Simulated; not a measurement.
# F4Bi4, PBE: a self-consistent calculation at fixed positions

Program: an electronic-structure code (development build), plane waves with its own PAW datasets. The cell is a known structure type with other elements put in, then strained and with its atoms displaced. It was generated, and needn't be a real material.

## Input

Lengths are in Å, energies in eV and positions fractional. Keys for the starting density, mixing and convergence are left out.

```yaml
crystal:
  lattice:
    - [5.201704, 0.026218, 0.024633]
    - [0.030835, 6.132149, -0.009074]
    - [0.024666, -0.007725, 5.263599]
  atoms:
    - { symbol: F, position: [0.268895, 0.850203, 0.694598] }
    - { symbol: F, position: [0.752232, 0.891773, 0.332302] }
    - { symbol: Bi, position: [0.271934, 0.50304, 0.730745] }
    - { symbol: Bi, position: [0.770078, 0.500054, 0.208617] }
    - { symbol: Bi, position: [0.278473, 0.959106, 0.261674] }
    - { symbol: Bi, position: [0.727896, 0.020525, 0.801644] }
    - { symbol: F, position: [0.223895, 0.519861, 0.193718] }
    - { symbol: F, position: [0.714695, 0.503897, 0.830974] }
kpoints:
  mp_grid: { grid: [4, 3, 4], shift: [0.5, 0.5, 0.5] }
magnetization:
  spin_polarized: false
scf:
  occupations: { method: fermi_dirac }
  lower_state_search: "off"
hamiltonian:
  pseudopotentials: { kind: paw }
  xc: pbe
total_charge: 1
basis:
  ecutwfc: 420
```

## Result

- Free energy: -52825.2181 eV per cell, -6603.1523 eV per atom (its zero depends on the PAW datasets)
- Energy extrapolated to zero smearing: -52825.1760 eV per cell
- Valence electrons: 87
- k-points at the start of the run: 24
- Spin: not polarised

Electrons near each atom are the smooth valence density's integral over a sphere (radii in Å: F 0.96, Bi 1.40). The spheres may overlap, only waves up to 11 Å⁻¹ are summed, and the values aren't ionic charges.

| Atom | Electrons |
|---|---|
| F 1 | 6.69 |
| F 2 | 6.63 |
| Bi 3 | 12.56 |
| Bi 4 | 12.66 |
| Bi 5 | 12.50 |
| Bi 6 | 12.56 |
| F 7 | 6.64 |
| F 8 | 6.73 |

Long-wave Fourier components of the smooth valence density, as its integral over the cell times exp(-iG·r), in electrons:

| h k l | d, Å | Re | Im |
|---|---|---|---|
| 0 1 0 | 6.132 | -4.40 | 12.1 |
| 0 0 1 | 5.263 | 4.48 | -0.25 |
| 1 0 0 | 5.201 | -4.87 | 0.13 |
| 0 1 -1 | 4.000 | -10.3 | -3.00 |
| 0 1 1 | 3.988 | -4.53 | -4.66 |
| 1 1 0 | 3.986 | 2.58 | 0.86 |
| 1 -1 0 | 3.947 | -8.49 | 2.26 |
| 1 0 1 | 3.717 | 0.36 | 2.30 |
| 1 0 -1 | 3.682 | -0.26 | 11.7 |
| 1 1 1 | 3.186 | -14.6 | 8.09 |
| 1 -1 1 | 3.172 | -15.9 | -3.55 |
| 1 1 -1 | 3.170 | 14.9 | -11.0 |
| 1 -1 -1 | 3.144 | 13.9 | -0.28 |
| 0 2 0 | 3.066 | 40.8 | 10.6 |

This state isn't known to be the ground state.
